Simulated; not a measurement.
# Ca2Mn2F6, r2SCAN: a self-consistent calculation at fixed positions

Program: an electronic-structure code (development build), plane waves with its own PAW datasets. The cell is a known structure type with other elements put in, at an estimated volume. It was generated, and needn't be a real material.

## Input

Lengths are in Å, energies in eV and positions fractional. Keys for the starting density, mixing and convergence are left out.

```yaml
crystal:
  lattice:
    - [3.21764502, 0.0, 0.0]
    - [1.60882251, -5.23433548, 0.0]
    - [0.0, 0.0, -7.64869212]
  atoms:
    - { symbol: Ca, position: [0.7457, 0.5086, 0.75] }
    - { symbol: Ca, position: [0.2543, 0.4914, 0.25] }
    - { symbol: Mn, position: [0.0, 0.0, 0.0] }
    - { symbol: Mn, position: [0.0, 0.0, 0.5] }
    - { symbol: F, position: [0.0842, 0.8316, 0.75] }
    - { symbol: F, position: [0.9158, 0.1684, 0.25] }
    - { symbol: F, position: [0.6278, 0.7444, 0.0563] }
    - { symbol: F, position: [0.3722, 0.2556, 0.5563] }
    - { symbol: F, position: [0.3722, 0.2556, 0.9437] }
    - { symbol: F, position: [0.6278, 0.7444, 0.4437] }
kpoints:
  mp_grid: { grid: [6, 4, 3], shift: [0.0, 0.0, 0.5] }
magnetization:
  spin_polarized: false
scf:
  occupations: { method: gaussian, width: 0.2093 }
  lower_state_search: "off"
hamiltonian:
  pseudopotentials: { kind: paw }
  xc: r2scan
basis:
  ecutwfc: 500
```

## Result

- Free energy: -16315.8048 eV per cell, -1631.5805 eV per atom (its zero depends on the PAW datasets)
- Energy extrapolated to zero smearing: -16315.7887 eV per cell
- Valence electrons: 92
- k-points at the start of the run: 28
- Spin: not polarised

Electrons near each atom are the smooth valence density's integral over a sphere (radii in Å: Ca 1.40, Mn 1.40, F 0.96). The spheres may overlap, only waves up to 11 Å⁻¹ are summed, and the values aren't ionic charges.

| Atom | Electrons |
|---|---|
| Ca 1 | 8.41 |
| Ca 2 | 8.41 |
| Mn 3 | 14.51 |
| Mn 4 | 14.51 |
| F 5 | 6.76 |
| F 6 | 6.76 |
| F 7 | 6.74 |
| F 8 | 6.74 |
| F 9 | 6.74 |
| F 10 | 6.74 |

Long-wave Fourier components of the smooth valence density, as its integral over the cell times exp(-iG·r), in electrons:

| h k l | d, Å | Re | Im |
|---|---|---|---|
| 0 1 0 | 5.234 | 16.2 | 0.00 |
| 0 1 1 | 4.320 | -2.96 | 0.00 |
| 0 1 -1 | 4.320 | 2.96 | 0.00 |
| 0 0 2 | 3.824 | 16.6 | 0.00 |
| 0 1 2 | 3.088 | 26.6 | 0.00 |
| 0 1 -2 | 3.088 | 26.6 | 0.00 |
| 1 0 0 | 3.076 | 15.3 | 0.00 |
| 1 1 0 | 3.076 | 15.3 | 0.00 |
| 1 0 1 | 2.854 | -0.05 | 0.00 |
| 1 0 -1 | 2.854 | 0.05 | 0.00 |
| 1 1 1 | 2.854 | 0.05 | 0.00 |
| 1 1 -1 | 2.854 | -0.05 | 0.00 |
| 0 2 0 | 2.617 | 3.50 | 0.00 |
| 0 2 1 | 2.476 | -7.67 | 0.00 |

This state isn't known to be the ground state.
